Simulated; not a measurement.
# Ru6Al3Nb3, PBE: a self-consistent calculation at fixed positions

Program: an electronic-structure code (development build), plane waves with its own PAW datasets. The cell is a slab in vacuum. It was generated, and needn't be a real material.

## Input

Lengths are in Å, energies in eV and positions fractional. Keys for the starting density, mixing and convergence are left out.

```yaml
crystal:
  lattice:
    - [4.313466, 0.0, 0.0]
    - [2.192911, -3.746051, 0.0]
    - [0.0, 0.0, 21.875723]
  atoms:
    - { symbol: Ru, position: [0.298989, 0.270702, 0.023604] }
    - { symbol: Ru, position: [0.605997, 0.59613, 0.187801] }
    - { symbol: Ru, position: [0.927462, 0.97315, 0.346164] }
    - { symbol: Ru, position: [0.997054, 0.943599, 0.093589] }
    - { symbol: Ru, position: [0.257132, 0.329063, 0.260965] }
    - { symbol: Ru, position: [0.566785, 0.681624, 0.425919] }
    - { symbol: Al, position: [0.263886, 0.297466, 0.140697] }
    - { symbol: Al, position: [0.658835, 0.646907, 0.303164] }
    - { symbol: Al, position: [0.894844, 0.964506, 0.465826] }
    - { symbol: Nb, position: [0.663122, 0.648295, 0.057636] }
    - { symbol: Nb, position: [0.924925, 0.920089, 0.22172] }
    - { symbol: Nb, position: [0.254498, 0.318456, 0.388878] }
kpoints:
  mp_grid: { grid: [5, 5, 1], shift: [0.5, 0.5, 0.0] }
magnetization:
  spin_polarized: false
scf:
  occupations: { method: fermi_dirac }
  lower_state_search: "off"
hamiltonian:
  pseudopotentials: { kind: paw }
  xc: pbe
basis:
  ecutwfc: 420
```

## Result

- Free energy: -50541.4441 eV per cell, -4211.7870 eV per atom (its zero depends on the PAW datasets)
- Energy extrapolated to zero smearing: -50541.2993 eV per cell
- Valence electrons: 144
- k-points at the start of the run: 13
- Spin: not polarised

Electrons near each atom are the smooth valence density's integral over a sphere (radii in Å: Ru 1.40, Al 1.40, Nb 1.40). The spheres may overlap, only waves up to 11 Å⁻¹ are summed, and the values aren't ionic charges.

| Atom | Electrons |
|---|---|
| Ru 1 | 15.23 |
| Ru 2 | 15.45 |
| Ru 3 | 15.41 |
| Ru 4 | 15.35 |
| Ru 5 | 15.52 |
| Ru 6 | 15.34 |
| Al 7 | 2.55 |
| Al 8 | 2.70 |
| Al 9 | 2.13 |
| Nb 10 | 11.63 |
| Nb 11 | 11.76 |
| Nb 12 | 11.54 |

Long-wave Fourier components of the smooth valence density, as its integral over the cell times exp(-iG·r), in electrons:

| h k l | d, Å | Re | Im |
|---|---|---|---|
| 0 0 1 | 21.876 | 13.1 | -92.7 |
| 0 0 2 | 10.938 | -2.20 | -0.86 |
| 0 0 3 | 7.292 | 14.8 | -30.0 |
| 0 0 4 | 5.469 | -0.01 | -3.07 |
| 0 0 5 | 4.375 | 22.6 | -26.3 |
| 1 1 0 | 3.754 | -3.46 | 2.26 |
| 0 1 0 | 3.746 | -0.21 | 4.70 |
| 1 0 0 | 3.723 | 1.33 | -2.32 |
| 1 1 1 | 3.700 | 3.06 | -1.94 |
| 1 1 -1 | 3.700 | -7.27 | 4.24 |
| 0 1 1 | 3.692 | 4.87 | -4.75 |
| 0 1 -1 | 3.692 | -3.65 | -2.20 |
| 1 0 1 | 3.670 | 4.10 | -7.86 |
| 1 0 -1 | 3.670 | 2.24 | 3.99 |

This state isn't known to be the ground state.
